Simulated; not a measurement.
# OSiCH6, PBE: a self-consistent calculation at fixed positions

Program: an electronic-structure code (development build), plane waves with its own PAW datasets. The system is an isolated atom, molecule or cluster in a periodic box.

## Input

Lengths are in Å, energies in eV and positions fractional. Keys for the starting density, mixing and convergence are left out.

```yaml
crystal:
  lattice:
    - [13.499107, 0.0, 0.0]
    - [0.0, 13.313143, 0.0]
    - [0.0, 0.0, 12.908842]
  atoms:
    - { symbol: O, position: [0.574133967, 0.515092604, 0.387513475] }
    - { symbol: Si, position: [0.532574975, 0.524338316, 0.517352846] }
    - { symbol: C, position: [0.427381376, 0.431892562, 0.544695792] }
    - { symbol: H, position: [0.629431012, 0.464136329, 0.394119811] }
    - { symbol: H, position: [0.623936846, 0.502766179, 0.594035791] }
    - { symbol: H, position: [0.506763631, 0.624254741, 0.533303331] }
    - { symbol: H, position: [0.435726134, 0.375745259, 0.480718071] }
    - { symbol: H, position: [0.370568988, 0.466826941, 0.550389739] }
    - { symbol: H, position: [0.460292602, 0.382767878, 0.612486525] }
kpoints:
  mp_grid: { grid: [1, 1, 1], shift: [0.0, 0.0, 0.0] }
magnetization:
  spin_polarized: false
scf:
  occupations: { method: fermi_dirac }
  lower_state_search: "off"
hamiltonian:
  pseudopotentials: { kind: paw }
  xc: pbe
basis:
  ecutwfc: 420
```

## Result

- Free energy: -1549.3299 eV per cell, -172.1478 eV per atom (its zero depends on the PAW datasets)
- Energy extrapolated to zero smearing: -1549.3299 eV per cell
- Valence electrons: 20
- k-points at the start of the run: 1
- Spin: not polarised

Electrons near each atom are the smooth valence density's integral over a sphere (radii in Å: O 0.95, Si 1.40, C 1.06, H 0.66). The spheres may overlap, only waves up to 11 Å⁻¹ are summed, and the values aren't ionic charges.

| Atom | Electrons |
|---|---|
| O 1 | 5.81 |
| Si 2 | 4.36 |
| C 3 | 4.59 |
| H 4 | 0.94 |
| H 5 | 0.67 |
| H 6 | 0.79 |
| H 7 | 0.83 |
| H 8 | 1.15 |
| H 9 | 0.76 |

Long-wave Fourier components of the smooth valence density, as its integral over the cell times exp(-iG·r), in electrons:

| h k l | d, Å | Re | Im |
|---|---|---|---|
| 1 0 0 | 13.499 | -17.3 | 1.81 |
| 0 1 0 | 13.313 | -18.1 | -1.44 |
| 0 0 1 | 12.909 | -17.0 | -1.45 |
| 1 1 0 | 9.479 | 14.1 | -0.90 |
| 1 -1 0 | 9.479 | 17.3 | -3.21 |
| 1 0 1 | 9.330 | 17.2 | 0.27 |
| 1 0 -1 | 9.330 | 12.4 | -2.28 |
| 0 1 1 | 9.268 | 16.3 | 3.04 |
| 0 1 -1 | 9.268 | 14.4 | -0.39 |
| 1 1 1 | 7.640 | -15.0 | -1.56 |
| 1 1 -1 | 7.640 | -8.76 | 1.93 |
| 1 -1 1 | 7.640 | -16.2 | 0.99 |
| 1 -1 -1 | 7.640 | -13.2 | 3.60 |
| 2 0 0 | 6.750 | 10.7 | -2.83 |

This state isn't known to be the ground state.
